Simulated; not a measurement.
# Gd2Ag4, PBE: a self-consistent calculation at fixed positions

Program: an electronic-structure code (development build), plane waves with its own PAW datasets. The cell is a known structure type with other elements put in, at an estimated volume. It was generated, and needn't be a real material.

## Input

Lengths are in Å, energies in eV and positions fractional. Keys for the starting density, mixing and convergence are left out.

```yaml
crystal:
  lattice:
    - [2.38936497, 4.13849881, 0.0]
    - [-2.38936497, 4.13849881, 0.0]
    - [0.0, 0.0, 13.73897526]
  atoms:
    - { symbol: Gd, position: [0.0, 0.0, 0.0] }
    - { symbol: Gd, position: [0.0, 0.0, 0.5] }
    - { symbol: Ag, position: [0.3333, 0.3334, 0.25] }
    - { symbol: Ag, position: [0.3333, 0.3334, 0.75] }
    - { symbol: Ag, position: [0.6666, 0.6667, 0.25] }
    - { symbol: Ag, position: [0.6666, 0.6667, 0.75] }
kpoints:
  mp_grid: { grid: [4, 4, 2], shift: [0.0, 0.0, 0.0] }
magnetization:
  spin_polarized: true
scf:
  occupations: { method: fermi_dirac }
hamiltonian:
  pseudopotentials: { kind: paw }
  xc: pbe
basis:
  ecutwfc: 420
```

## Result

- Free energy: -49021.6035 eV per cell, -8170.2673 eV per atom (its zero depends on the PAW datasets)
- Energy extrapolated to zero smearing: -49021.3650 eV per cell
- Valence electrons: 112
- k-points at the start of the run: 20 (the crystal's symmetry wasn't imposed)
- Spin: collinear
- Total spin moment of the cell: about 0.0 μB

Electrons near each atom are the smooth valence density's integral over a sphere (radii in Å: Gd 1.40, Ag 1.40). The spheres may overlap, only waves up to 11 Å⁻¹ are summed, and the values aren't ionic charges. The spin moments are the program's own, from other spheres that don't overlap.

| Atom | Electrons | Spin moment, μB |
|---|---|---|
| Gd 1 | 15.50 | -6.90 |
| Gd 2 | 15.50 | 6.90 |
| Ag 3 | 17.92 | 0.00 |
| Ag 4 | 17.92 | 0.00 |
| Ag 5 | 17.92 | 0.00 |
| Ag 6 | 17.92 | 0.00 |

Long-wave Fourier components of the smooth valence density, as its integral over the cell times exp(-iG·r), in electrons:

| h k l | d, Å | Re | Im |
|---|---|---|---|
| 0 0 2 | 6.870 | -38.7 | 0.00 |
| 0 1 0 | 4.138 | -4.77 | 0.01 |
| 1 0 0 | 4.138 | -4.77 | -0.01 |
| 1 1 0 | 4.138 | -4.75 | 0.00 |
| 0 1 2 | 3.545 | 51.5 | -0.01 |
| 0 1 -2 | 3.545 | 51.5 | -0.01 |
| 1 0 2 | 3.545 | 51.5 | 0.01 |
| 1 0 -2 | 3.545 | 51.5 | 0.01 |
| 1 1 2 | 3.545 | 51.5 | 0.00 |
| 1 1 -2 | 3.545 | 51.5 | 0.00 |
| 0 0 4 | 3.435 | 78.4 | 0.00 |
| 0 1 4 | 2.643 | -3.86 | 0.01 |
| 0 1 -4 | 2.643 | -3.86 | 0.01 |
| 1 0 4 | 2.643 | -3.86 | -0.01 |

This state isn't known to be the ground state.
